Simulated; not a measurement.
# H2Se, PBE: a self-consistent calculation at fixed positions

Program: an electronic-structure code (development build), plane waves with its own PAW datasets. The cell is a known structure type with other elements put in, at an estimated volume, with no exact symmetry. It was generated, and needn't be a real material.

## Input

Lengths are in Å, energies in eV and positions fractional. Keys for the starting density, mixing and convergence are left out.

```yaml
crystal:
  lattice:
    - [0.02638064, 2.85732116, 2.88117877]
    - [2.93275418, -0.0708073, 2.97836773]
    - [3.0228553, 3.04461022, -0.1609074]
  atoms:
    - { symbol: H, position: [0.146433, 0.330674, 0.271158] }
    - { symbol: H, position: [0.671531, 0.700554, 0.776918] }
    - { symbol: Se, position: [0.941246, 0.072895, 0.964207] }
kpoints:
  mp_grid: { grid: [5, 5, 5], shift: [0.5, 0.5, 0.5] }
magnetization:
  spin_polarized: false
scf:
  occupations: { method: cold, width: 0.0181 }
  lower_state_search: "off"
hamiltonian:
  pseudopotentials: { kind: paw }
  xc: pbe
basis:
  ecutwfc: 420
```

## Result

- Free energy: -5497.1947 eV per cell, -1832.3982 eV per atom (its zero depends on the PAW datasets)
- Energy extrapolated to zero smearing: -5497.1947 eV per cell
- Valence electrons: 18
- k-points at the start of the run: 63
- Spin: not polarised

Electrons near each atom are the smooth valence density's integral over a sphere (radii in Å: H 0.66, Se 1.40). The spheres may overlap, only waves up to 11 Å⁻¹ are summed, and the values aren't ionic charges.

| Atom | Electrons |
|---|---|
| H 1 | 0.40 |
| H 2 | 0.43 |
| Se 3 | 14.53 |

Long-wave Fourier components of the smooth valence density, as the integral over the cell of the density times exp(-iG·r), in electrons:

| h k l | d, Å | Re | Im |
|---|---|---|---|
| 0 0 1 | 3.616 | 11.7 | 2.68 |
| 0 1 0 | 3.474 | 10.0 | -5.18 |
| 1 1 1 | 3.368 | 11.8 | 1.67 |
| 1 0 0 | 3.328 | 10.7 | 4.18 |
| 1 1 0 | 3.001 | 9.80 | -1.51 |
| 1 0 1 | 2.977 | 7.86 | 5.58 |
| 0 1 1 | 2.962 | 9.41 | -2.24 |
| 0 1 -1 | 2.210 | 7.29 | -5.28 |
| 1 1 2 | 2.141 | 8.40 | 3.04 |
| 1 0 -1 | 2.129 | 8.63 | 1.67 |
| 1 2 1 | 2.089 | 8.15 | -2.40 |
| 1 -1 0 | 2.061 | 5.87 | 6.20 |
| 2 1 1 | 2.029 | 7.23 | 4.30 |
| 1 1 -1 | 1.867 | 6.73 | -2.34 |

This state isn't known to be the ground state.
